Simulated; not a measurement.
# CsTeAg5S2, PBE: a self-consistent calculation at fixed positions

Program: an electronic-structure code (development build), plane waves with its own PAW datasets. The cell is disordered. It was generated, and needn't be a real material.

## Input

Lengths are in Å, energies in eV and positions fractional. Keys for the starting density, mixing and convergence are left out.

```yaml
crystal:
  lattice:
    - [6.417988, 0.948155, 0.416977]
    - [-0.043718, 5.478338, -0.922219]
    - [-1.251682, 0.235654, 6.38109]
  atoms:
    - { symbol: Cs, position: [0.01263, 0.930743, 0.124702] }
    - { symbol: Te, position: [0.149587, 0.563672, 0.677058] }
    - { symbol: Ag, position: [0.387195, 0.169778, 0.887969] }
    - { symbol: Ag, position: [0.580726, 0.278542, 0.547876] }
    - { symbol: Ag, position: [0.005014, 0.101002, 0.639462] }
    - { symbol: Ag, position: [0.435519, 0.540685, 0.21988] }
    - { symbol: Ag, position: [0.751937, 0.438092, 0.953081] }
    - { symbol: S, position: [0.506266, 0.729336, 0.734058] }
    - { symbol: S, position: [0.694586, 0.817961, 0.439685] }
kpoints:
  mp_grid: { grid: [3, 4, 3], shift: [0.5, 0.0, 0.0] }
magnetization:
  spin_polarized: false
scf:
  occupations: { method: fermi_dirac }
  lower_state_search: "off"
hamiltonian:
  pseudopotentials: { kind: paw }
  xc: pbe
basis:
  ecutwfc: 420
```

## Result

- Free energy: -52405.5348 eV per cell, -5822.8372 eV per atom (its zero depends on the PAW datasets)
- Energy extrapolated to zero smearing: -52405.4864 eV per cell
- Valence electrons: 132
- k-points at the start of the run: 19
- Spin: not polarised

Electrons near each atom are the smooth valence density's integral over a sphere (radii in Å: Cs 1.40, Te 1.40, Ag 1.40, S 1.32). The spheres may overlap, only waves up to 11 Å⁻¹ are summed, and the values aren't ionic charges.

| Atom | Electrons |
|---|---|
| Cs 1 | 6.71 |
| Te 2 | 14.05 |
| Ag 3 | 18.03 |
| Ag 4 | 18.03 |
| Ag 5 | 18.00 |
| Ag 6 | 17.99 |
| Ag 7 | 18.00 |
| S 8 | 5.24 |
| S 9 | 5.17 |

Long-wave Fourier components of the smooth valence density, as its integral over the cell times exp(-iG·r), in electrons:

| h k l | d, Å | Re | Im |
|---|---|---|---|
| 0 0 1 | 6.418 | -1.14 | 28.4 |
| 1 0 0 | 6.412 | -18.3 | 0.21 |
| 0 1 0 | 5.477 | -18.3 | -26.2 |
| 1 0 -1 | 4.802 | -10.5 | -14.4 |
| 0 1 -1 | 4.418 | -30.1 | -8.95 |
| 1 1 0 | 4.416 | 26.8 | 5.73 |
| 1 0 1 | 4.310 | -2.41 | 13.2 |
| 1 1 -1 | 3.954 | -12.7 | -3.89 |
| 0 1 1 | 3.953 | 10.5 | 10.5 |
| 1 -1 0 | 3.952 | 13.8 | -14.8 |
| 1 -1 1 | 3.387 | 10.3 | -32.8 |
| 1 1 1 | 3.387 | -10.0 | -28.6 |
| 1 -1 -1 | 3.344 | -10.0 | -5.61 |
| 0 0 2 | 3.209 | 2.66 | -14.7 |

This state isn't known to be the ground state.
